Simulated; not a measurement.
# TaC3, a composed functional: a self-consistent calculation at fixed positions

Program: an electronic-structure code (development build), plane waves with its own PAW datasets. The cell is a known structure type with other elements put in, then strained and with its atoms displaced. It was generated, and needn't be a real material.

## Input

Lengths are in Å, energies in eV and positions fractional. Keys for the starting density, mixing and convergence are left out.

```yaml
crystal:
  lattice:
    - [-0.0006, 3.170975, 1.2e-05]
    - [3.169982, -0.0006, -0.000362]
    - [1.585106, 1.585174, -3.635677]
  atoms:
    - { symbol: Ta, position: [0.976687, 0.003983, 0.012505] }
    - { symbol: C, position: [0.692909, 0.157727, 0.600897] }
    - { symbol: C, position: [0.197294, 0.82179, 0.507726] }
    - { symbol: C, position: [0.505997, 0.492561, 0.984087] }
kpoints:
  mp_grid: { grid: [6, 6, 5], shift: [0.0, 0.0, 0.5] }
magnetization:
  spin_polarized: false
scf:
  occupations: { method: fermi_dirac }
  lower_state_search: "off"
hamiltonian:
  pseudopotentials: { kind: paw }
  xc: { exchange: { b88: 0.53, rpw86: 0.47 }, correlation: lda }
basis:
  ecutwfc: 420
```

## Result

- Free energy: -10836.0490 eV per cell, -2709.0123 eV per atom (its zero depends on the PAW datasets)
- Energy extrapolated to zero smearing: -10836.0255 eV per cell
- Valence electrons: 25
- k-points at the start of the run: 92
- Spin: not polarised

Electrons near each atom are the smooth valence density's integral over a sphere (radii in Å: Ta 1.40, C 1.06). The spheres may overlap, only waves up to 11 Å⁻¹ are summed, and the values aren't ionic charges.

| Atom | Electrons |
|---|---|
| Ta 1 | 11.65 |
| C 2 | 3.73 |
| C 3 | 3.63 |
| C 4 | 3.84 |

Long-wave Fourier components of the smooth valence density, as its integral over the cell times exp(-iG·r), in electrons:

| h k l | d, Å | Re | Im |
|---|---|---|---|
| 0 0 1 | 3.635 | 5.77 | 1.40 |
| 1 0 0 | 2.907 | 3.90 | 0.93 |
| 1 0 1 | 2.907 | 2.83 | 0.32 |
| 0 1 1 | 2.906 | 3.13 | -0.68 |
| 0 1 0 | 2.906 | 6.15 | -0.20 |
| 1 -1 0 | 2.242 | 3.09 | -0.16 |
| 1 1 1 | 2.241 | 2.79 | 0.12 |
| 1 0 -1 | 1.926 | 2.45 | 1.27 |
| 1 0 2 | 1.926 | 3.09 | -0.50 |
| 0 1 2 | 1.926 | 1.70 | -0.74 |
| 0 1 -1 | 1.925 | 0.54 | -0.46 |
| 1 -1 -1 | 1.909 | 5.83 | 1.81 |
| 1 -1 1 | 1.908 | 5.74 | 0.17 |
| 1 1 2 | 1.908 | 6.20 | -0.46 |

This state isn't known to be the ground state.
